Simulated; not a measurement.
# V2Te2, HSE06: a self-consistent calculation at fixed positions

Program: an electronic-structure code (development build), plane waves with its own PAW datasets. The cell is strained, with displaced atoms. It was generated, and needn't be a real material.

## Input

Lengths are in Å, energies in eV and positions fractional. Keys for the starting density, mixing and convergence are left out.

```yaml
crystal:
  lattice:
    - [2.018362, 3.449716, 0.05021]
    - [-2.042982, 3.463931, -0.023529]
    - [0.114593, 0.023939, 6.18397]
  atoms:
    - { symbol: V, position: [0.96969, 0.987476, 0.978517], spin: 2.0 }
    - { symbol: V, position: [0.013185, 0.9929, 0.520013], spin: -2.0 }
    - { symbol: Te, position: [0.196294, 0.400335, 0.240005] }
    - { symbol: Te, position: [0.735338, 0.718631, 0.72202] }
kpoints:
  mp_grid: { grid: [5, 5, 3], shift: [0, 0, 0] }
magnetization:
  spin_polarized: true
scf:
  occupations: { method: fermi_dirac, width: 0.0861 }
hamiltonian:
  pseudopotentials: { kind: paw }
  xc: hse06
basis:
  ecutwfc: 420
```

## Result

- Free energy: -19791.7807 eV per cell, -4947.9452 eV per atom (its zero depends on the PAW datasets)
- Energy extrapolated to zero smearing: -19791.7806 eV per cell
- Valence electrons: 58
- k-points at the start of the run: 38
- Spin: collinear
- Total spin moment of the cell: about 0.0 μB

Electrons near each atom are the smooth valence density's integral over a sphere (radii in Å: V 1.40, Te 1.40). The spheres may overlap, only waves up to 11 Å⁻¹ are summed, and the values aren't ionic charges. The spin moments are the program's own, from other spheres that don't overlap.

| Atom | Electrons | Spin moment, μB |
|---|---|---|
| V 1 | 12.15 | 2.26 |
| V 2 | 12.34 | -2.16 |
| Te 3 | 14.34 | -0.01 |
| Te 4 | 14.59 | 0.01 |

Long-wave Fourier components of the smooth valence density, as the integral over the cell of the density times exp(-iG·r), in electrons:

| h k l | d, Å | Re | Im |
|---|---|---|---|
| 0 0 1 | 6.181 | -1.57 | 2.80 |
| 0 1 0 | 3.512 | 7.74 | 5.42 |
| 1 0 0 | 3.489 | 20.8 | 1.55 |
| 1 1 0 | 3.457 | -0.83 | 5.16 |
| 0 0 2 | 3.090 | -2.23 | -4.47 |
| 0 1 -1 | 3.090 | 14.9 | -9.96 |
| 1 0 1 | 3.086 | -18.5 | -1.72 |
| 1 1 1 | 3.027 | 8.50 | 4.37 |
| 0 1 1 | 3.018 | -15.0 | 6.40 |
| 1 1 -1 | 3.007 | -6.95 | 2.37 |
| 1 0 -1 | 2.993 | 18.4 | 1.84 |
| 1 0 2 | 2.355 | 12.5 | 0.68 |
| 0 1 -2 | 2.353 | 18.5 | -2.96 |
| 1 1 2 | 2.313 | 24.2 | 2.47 |

This state isn't known to be the ground state.
